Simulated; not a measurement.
# Ca2B4Rh4, PBE: a self-consistent calculation at fixed positions

Program: an electronic-structure code (development build), plane waves with its own PAW datasets. The cell is strained, with displaced atoms. It was generated, and needn't be a real material.

## Input

Lengths are in Å, energies in eV and positions fractional. Keys for the starting density, mixing and convergence are left out.

```yaml
crystal:
  lattice:
    - [0.001154, 4.61831, 2.944564]
    - [-0.008399, -4.621307, 2.949311]
    - [5.335329, 0.006981, -2.953525]
  atoms:
    - { symbol: Ca, position: [0.006053, 0.002187, 0.003377] }
    - { symbol: Ca, position: [0.750975, 0.238372, 0.494572] }
    - { symbol: B, position: [0.317733, 0.675469, 0.001825] }
    - { symbol: B, position: [0.693754, 0.342314, 0.012818] }
    - { symbol: B, position: [0.424177, 0.584043, 0.496353] }
    - { symbol: B, position: [0.072496, 0.922704, 0.501829] }
    - { symbol: Rh, position: [0.36347, 0.378054, 0.747969] }
    - { symbol: Rh, position: [0.629918, 0.635711, 0.253258] }
    - { symbol: Rh, position: [0.377224, 0.881338, 0.764392] }
    - { symbol: Rh, position: [0.120305, 0.625998, 0.247571] }
kpoints:
  mp_grid: { grid: [4, 4, 4], shift: [0.5, 0.0, 0.0] }
magnetization:
  spin_polarized: false
scf:
  occupations: { method: gaussian, width: 0.0158 }
  lower_state_search: "off"
hamiltonian:
  pseudopotentials: { kind: paw }
  xc: pbe
basis:
  ecutwfc: 420
```

## Result

- Free energy: -29874.8185 eV per cell, -2987.4819 eV per atom (its zero depends on the PAW datasets)
- Energy extrapolated to zero smearing: -29874.8183 eV per cell
- Valence electrons: 100
- k-points at the start of the run: 32
- Spin: not polarised

Electrons near each atom are the smooth valence density's integral over a sphere (radii in Å: Ca 1.40, B 1.15, Rh 1.40). The spheres may overlap, only waves up to 11 Å⁻¹ are summed, and the values aren't ionic charges.

| Atom | Electrons |
|---|---|
| Ca 1 | 8.46 |
| Ca 2 | 8.46 |
| B 3 | 3.10 |
| B 4 | 3.05 |
| B 5 | 3.00 |
| B 6 | 3.05 |
| Rh 7 | 16.68 |
| Rh 8 | 16.79 |
| Rh 9 | 16.70 |
| Rh 10 | 16.86 |

Long-wave Fourier components of the smooth valence density, as its integral over the cell times exp(-iG·r), in electrons:

| h k l | d, Å | Re | Im |
|---|---|---|---|
| 0 0 1 | 5.332 | 1.05 | -0.73 |
| 1 -1 0 | 4.620 | -0.23 | 1.36 |
| 0 1 -1 | 4.511 | -14.2 | -12.6 |
| 1 0 -1 | 4.504 | -15.6 | 12.6 |
| 1 0 0 | 4.501 | -12.4 | -14.1 |
| 0 1 0 | 4.500 | -12.6 | 14.6 |
| 1 -1 1 | 3.495 | 6.01 | -0.64 |
| 1 -1 -1 | 3.488 | 7.64 | -0.98 |
| 1 1 -1 | 2.947 | -0.03 | -1.30 |
| 0 1 -2 | 2.896 | 20.0 | -20.4 |
| 1 0 -2 | 2.892 | 17.8 | 20.5 |
| 1 0 1 | 2.889 | 19.8 | -19.9 |
| 0 1 1 | 2.887 | 19.6 | 19.0 |
| 0 0 2 | 2.666 | -23.5 | 1.52 |

This state isn't known to be the ground state.
